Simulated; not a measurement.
# BaCo2NiO5, a composed functional: a self-consistent calculation at fixed positions

Program: an electronic-structure code (development build), plane waves with its own PAW datasets. The cell is a known structure type with other elements put in, then strained and with its atoms displaced. It was generated, and needn't be a real material.

## Input

Lengths are in Å, energies in eV and positions fractional. Keys for the starting density, mixing and convergence are left out.

```yaml
crystal:
  lattice:
    - [-0.078069, 5.156865, -0.002658]
    - [3.298396, -0.050697, -0.003065]
    - [1.614804, 2.555698, -5.029735]
  atoms:
    - { symbol: Ba, position: [0.015126, 0.993412, 0.976644] }
    - { symbol: Co, position: [0.687509, 0.210447, 0.608194] }
    - { symbol: Co, position: [0.288629, 0.854575, 0.391388] }
    - { symbol: Ni, position: [0.505592, 0.534396, 0.964606] }
    - { symbol: O, position: [0.114873, 0.31518, 0.3129] }
    - { symbol: O, position: [0.626932, 0.35628, 0.274118] }
    - { symbol: O, position: [0.92387, 0.691859, 0.678989] }
    - { symbol: O, position: [0.379228, 0.663803, 0.708173] }
    - { symbol: O, position: [0.504446, 0.00023, 0.976879] }
kpoints:
  mp_grid: { grid: [4, 6, 4], shift: [0.0, 0.5, 0.0] }
magnetization:
  spin_polarized: false
scf:
  occupations: { method: fermi_dirac }
  lower_state_search: "off"
hamiltonian:
  pseudopotentials: { kind: paw }
  xc: { exchange: { b88: 0.23, rpw86: 0.77 }, correlation: pbesol }
basis:
  ecutwfc: 420
```

## Result

- Free energy: -25041.9179 eV per cell, -2782.4353 eV per atom (its zero depends on the PAW datasets)
- Energy extrapolated to zero smearing: -25041.7736 eV per cell
- Valence electrons: 92
- k-points at the start of the run: 48
- Spin: not polarised

Electrons near each atom are the smooth valence density's integral over a sphere (radii in Å: Ba 1.40, Co 1.39, Ni 1.38, O 0.95). The spheres may overlap, only waves up to 11 Å⁻¹ are summed, and the values aren't ionic charges.

| Atom | Electrons |
|---|---|
| Ba 1 | 7.71 |
| Co 2 | 17.10 |
| Co 3 | 17.35 |
| Ni 4 | 20.17 |
| O 5 | 5.68 |
| O 6 | 5.65 |
| O 7 | 5.72 |
| O 8 | 5.75 |
| O 9 | 6.14 |

Long-wave Fourier components of the smooth valence density, as its integral over the cell times exp(-iG·r), in electrons:

| h k l | d, Å | Re | Im |
|---|---|---|---|
| 0 0 1 | 5.027 | -2.43 | 5.00 |
| 1 0 1 | 4.589 | -25.0 | -2.82 |
| 1 0 0 | 4.585 | -22.8 | -1.45 |
| 0 1 1 | 3.135 | -12.5 | 0.15 |
| 0 1 0 | 3.131 | -2.84 | 1.22 |
| 1 -1 0 | 2.817 | -11.1 | -4.81 |
| 1 0 2 | 2.811 | 9.80 | -3.75 |
| 1 0 -1 | 2.808 | 3.32 | 4.93 |
| 1 1 1 | 2.740 | -13.5 | 2.58 |
| 2 0 1 | 2.578 | 25.8 | 7.23 |
| 0 0 2 | 2.513 | 9.46 | 6.01 |
| 1 -1 -1 | 2.458 | 29.0 | 5.69 |
| 1 -1 1 | 2.456 | 23.3 | 7.42 |
| 1 1 2 | 2.408 | 28.1 | -1.41 |

This state isn't known to be the ground state.
